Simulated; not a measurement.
# FeP, PBE +U: a self-consistent calculation at fixed positions

Program: an electronic-structure code (development build), plane waves with its own PAW datasets. The cell is a known structure type with other elements put in, at an estimated volume. It was generated, and needn't be a real material.

## Input

Lengths are in Å, energies in eV and positions fractional. Keys for the starting density, mixing and convergence are left out.

```yaml
crystal:
  lattice:
    - [0.0, 2.51721706, 2.51721706]
    - [2.51721706, 0.0, 2.51721706]
    - [2.51721706, 2.51721706, 0.0]
  atoms:
    - { symbol: Fe, position: [0.0, 0.0, 0.0], spin: 5.0 }
    - { symbol: P, position: [0.5, 0.5, 0.5] }
kpoints:
  mp_grid: { grid: [6, 6, 6], shift: [0.0, 0.0, 0.0] }
magnetization:
  spin_polarized: true
scf:
  occupations: { method: fermi_dirac, width: 0.0297 }
hamiltonian:
  pseudopotentials: { kind: paw }
  xc: pbe
  hubbard:
    projectors: all-electron-ortho-atomic
    sites: [{ species: Fe, l: d, u_eff: 3.9 }]
basis:
  ecutwfc: 420
```

## Result

- Free energy: -5233.8911 eV per cell, -2616.9456 eV per atom (its zero depends on the PAW datasets)
- Energy extrapolated to zero smearing: -5233.8895 eV per cell
- Valence electrons: 21
- k-points at the start of the run: 112 (the crystal's symmetry wasn't imposed)
- Spin: collinear
- Total spin moment of the cell: about 3.0 μB

Electrons near each atom are the smooth valence density's integral over a sphere (radii in Å: Fe 1.40, P 1.39). The spheres may overlap, only waves up to 11 Å⁻¹ are summed, and the values aren't ionic charges. The spin moments are the program's own, from other spheres that don't overlap.

| Atom | Electrons | Spin moment, μB |
|---|---|---|
| Fe 1 | 15.37 | 3.16 |
| P 2 | 4.57 | -0.20 |

Eigenvalues of the Hubbard occupation matrices (spin up; spin down):

- Fe 1 3d: 0.93 0.94 0.99 0.99 0.99; 0.06 0.06 0.23 0.31 0.97

Long-wave Fourier components of the smooth valence density, as its integral over the cell times exp(-iG·r), in electrons:

| h k l | d, Å | Re | Im |
|---|---|---|---|
| 0 0 1 | 2.907 | 9.52 | 0.00 |
| 0 1 0 | 2.907 | 9.45 | 0.00 |
| 1 0 0 | 2.907 | 9.52 | 0.00 |
| 1 1 1 | 2.907 | 9.45 | 0.00 |
| 0 1 1 | 2.517 | 11.2 | 0.00 |
| 1 0 1 | 2.517 | 11.1 | 0.00 |
| 1 1 0 | 2.517 | 11.2 | 0.00 |
| 0 1 -1 | 1.780 | 7.48 | 0.00 |
| 1 0 -1 | 1.780 | 7.67 | 0.00 |
| 1 1 2 | 1.780 | 7.48 | 0.00 |
| 1 2 1 | 1.780 | 7.33 | 0.00 |
| 1 -1 0 | 1.780 | 7.48 | 0.00 |
| 2 1 1 | 1.780 | 7.48 | 0.00 |
| 0 1 2 | 1.518 | 6.39 | 0.00 |

This state isn't known to be the ground state.
